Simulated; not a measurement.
# Hf2Pt2Cl12, a composed functional: a self-consistent calculation at fixed positions

Program: an electronic-structure code (development build), plane waves with its own PAW datasets. The cell is a known structure type with other elements put in, then strained and with its atoms displaced. It was generated, and needn't be a real material.

## Input

Lengths are in Å, energies in eV and positions fractional. Keys for the starting density, mixing and convergence are left out.

```yaml
crystal:
  lattice:
    - [3.215209, 5.493819, -0.123606]
    - [-3.030806, 5.387354, -0.190342]
    - [0.125188, -0.340018, 12.119123]
  atoms:
    - { symbol: Hf, position: [0.6544, 0.689503, 0.757961] }
    - { symbol: Hf, position: [0.330418, 0.332768, 0.245677] }
    - { symbol: Pt, position: [0.992836, 0.006176, 0.762934] }
    - { symbol: Pt, position: [0.025321, 0.988331, 0.255337] }
    - { symbol: Cl, position: [0.337032, 0.947442, 0.62272] }
    - { symbol: Cl, position: [0.659999, 0.333563, 0.637795] }
    - { symbol: Cl, position: [0.972779, 0.672795, 0.621575] }
    - { symbol: Cl, position: [0.684489, 0.012859, 0.858166] }
    - { symbol: Cl, position: [0.938234, 0.351892, 0.874996] }
    - { symbol: Cl, position: [0.300887, 0.71146, 0.876643] }
    - { symbol: Cl, position: [0.633129, 0.0393, 0.379961] }
    - { symbol: Cl, position: [0.30671, 0.677869, 0.36498] }
    - { symbol: Cl, position: [0.011675, 0.327388, 0.362155] }
    - { symbol: Cl, position: [0.294938, 0.019604, 0.118989] }
    - { symbol: Cl, position: [0.02917, 0.661508, 0.130444] }
    - { symbol: Cl, position: [0.652289, 0.347472, 0.124148] }
kpoints:
  mp_grid: { grid: [4, 4, 2], shift: [0.0, 0.5, 0.0] }
magnetization:
  spin_polarized: false
scf:
  occupations: { method: fermi_dirac }
  lower_state_search: "off"
hamiltonian:
  pseudopotentials: { kind: paw }
  xc: { exchange: r2scan, correlation: pbesol }
basis:
  ecutwfc: 500
```

## Result

- Free energy: -69650.1898 eV per cell, -4353.1369 eV per atom (its zero depends on the PAW datasets)
- Energy extrapolated to zero smearing: -69650.0087 eV per cell
- Valence electrons: 172
- k-points at the start of the run: 16
- Spin: not polarised

Electrons near each atom are the smooth valence density's integral over a sphere (radii in Å: Hf 1.40, Pt 1.40, Cl 1.28). The spheres may overlap, only waves up to 11 Å⁻¹ are summed, and the values aren't ionic charges.

| Atom | Electrons |
|---|---|
| Hf 1 | 23.78 |
| Hf 2 | 23.77 |
| Pt 3 | 16.94 |
| Pt 4 | 16.88 |
| Cl 5 | 6.25 |
| Cl 6 | 6.23 |
| Cl 7 | 6.21 |
| Cl 8 | 6.42 |
| Cl 9 | 6.35 |
| Cl 10 | 6.28 |
| Cl 11 | 6.24 |
| Cl 12 | 6.35 |
| Cl 13 | 6.29 |
| Cl 14 | 6.29 |
| Cl 15 | 6.29 |
| Cl 16 | 6.21 |

Long-wave Fourier components of the smooth valence density, as its integral over the cell times exp(-iG·r), in electrons:

| h k l | d, Å | Re | Im |
|---|---|---|---|
| 0 0 1 | 12.102 | 3.05 | 0.07 |
| 0 0 2 | 6.051 | -79.3 | 4.25 |
| 1 0 0 | 5.496 | 7.96 | -3.31 |
| 1 1 0 | 5.432 | 11.0 | -1.20 |
| 0 1 0 | 5.332 | 11.4 | 2.44 |
| 1 1 -1 | 5.065 | -33.8 | -2.39 |
| 1 0 -1 | 5.021 | 46.4 | 2.61 |
| 1 0 1 | 4.987 | -43.3 | -1.85 |
| 0 1 -1 | 4.967 | 38.8 | -4.68 |
| 1 1 1 | 4.852 | 38.3 | -1.11 |
| 0 1 1 | 4.797 | -39.9 | 3.52 |
| 1 1 -2 | 4.163 | -7.63 | -2.80 |
| 0 1 -2 | 4.098 | -7.29 | -5.49 |
| 1 0 -2 | 4.087 | -1.83 | -1.62 |

This state isn't known to be the ground state.
